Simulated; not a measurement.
# Na2TeC2, BLYP: a self-consistent calculation at fixed positions

Program: an electronic-structure code (development build), plane waves with its own PAW datasets. The cell is strained, with displaced atoms. It was generated, and needn't be a real material.

## Input

Lengths are in Å, energies in eV and positions fractional. Keys for the starting density, mixing and convergence are left out.

```yaml
crystal:
  lattice:
    - [-3.011054, 2.893016, 2.96054]
    - [2.926859, -2.974491, 2.95782]
    - [3.105799, 3.069236, -3.041997]
  atoms:
    - { symbol: Na, position: [0.741142, 0.270458, 0.505366] }
    - { symbol: Na, position: [0.27101, 0.712155, 0.454898] }
    - { symbol: Te, position: [0.558832, 0.531674, 0.00872] }
    - { symbol: C, position: [0.897645, 0.883555, 0.970145] }
    - { symbol: C, position: [0.114611, 0.121961, 0.013691] }
kpoints:
  mp_grid: { grid: [4, 4, 4], shift: [0.0, 0.5, 0.0] }
magnetization:
  spin_polarized: false
scf:
  occupations: { method: fermi_dirac, width: 0.0311 }
  lower_state_search: "off"
hamiltonian:
  pseudopotentials: { kind: paw }
  xc: blyp
basis:
  ecutwfc: 420
```

## Result

- Free energy: -10478.4614 eV per cell, -2095.6923 eV per atom (its zero depends on the PAW datasets)
- Energy extrapolated to zero smearing: -10478.4614 eV per cell
- Valence electrons: 42
- k-points at the start of the run: 32
- Spin: not polarised

Electrons near each atom are the smooth valence density's integral over a sphere (radii in Å: Na 1.40, Te 1.40, C 1.06). The spheres may overlap, only waves up to 11 Å⁻¹ are summed, and the values aren't ionic charges.

| Atom | Electrons |
|---|---|
| Na 1 | 8.18 |
| Na 2 | 8.19 |
| Te 3 | 14.18 |
| C 4 | 4.34 |
| C 5 | 4.24 |

Long-wave Fourier components of the smooth valence density, as its integral over the cell times exp(-iG·r), in electrons:

| h k l | d, Å | Re | Im |
|---|---|---|---|
| 0 0 1 | 4.305 | 3.73 | -2.19 |
| 1 0 -1 | 4.282 | -2.43 | 2.60 |
| 0 1 -1 | 4.255 | -6.42 | 1.29 |
| 1 -1 0 | 4.174 | 3.75 | -0.81 |
| 0 1 0 | 4.165 | -9.81 | 2.06 |
| 1 0 0 | 4.143 | -7.63 | 4.09 |
| 1 -1 -1 | 3.014 | 25.6 | -3.99 |
| 1 -1 1 | 2.979 | 26.7 | -1.48 |
| 1 1 -1 | 2.958 | -3.45 | -3.41 |
| 1 0 -2 | 2.510 | -8.78 | 2.91 |
| 0 1 -2 | 2.494 | -2.77 | 0.00 |
| 1 1 -2 | 2.483 | 20.2 | -6.49 |
| 0 1 1 | 2.440 | -1.05 | 2.70 |
| 2 -1 -1 | 2.435 | -9.37 | 4.72 |

This state isn't known to be the ground state.
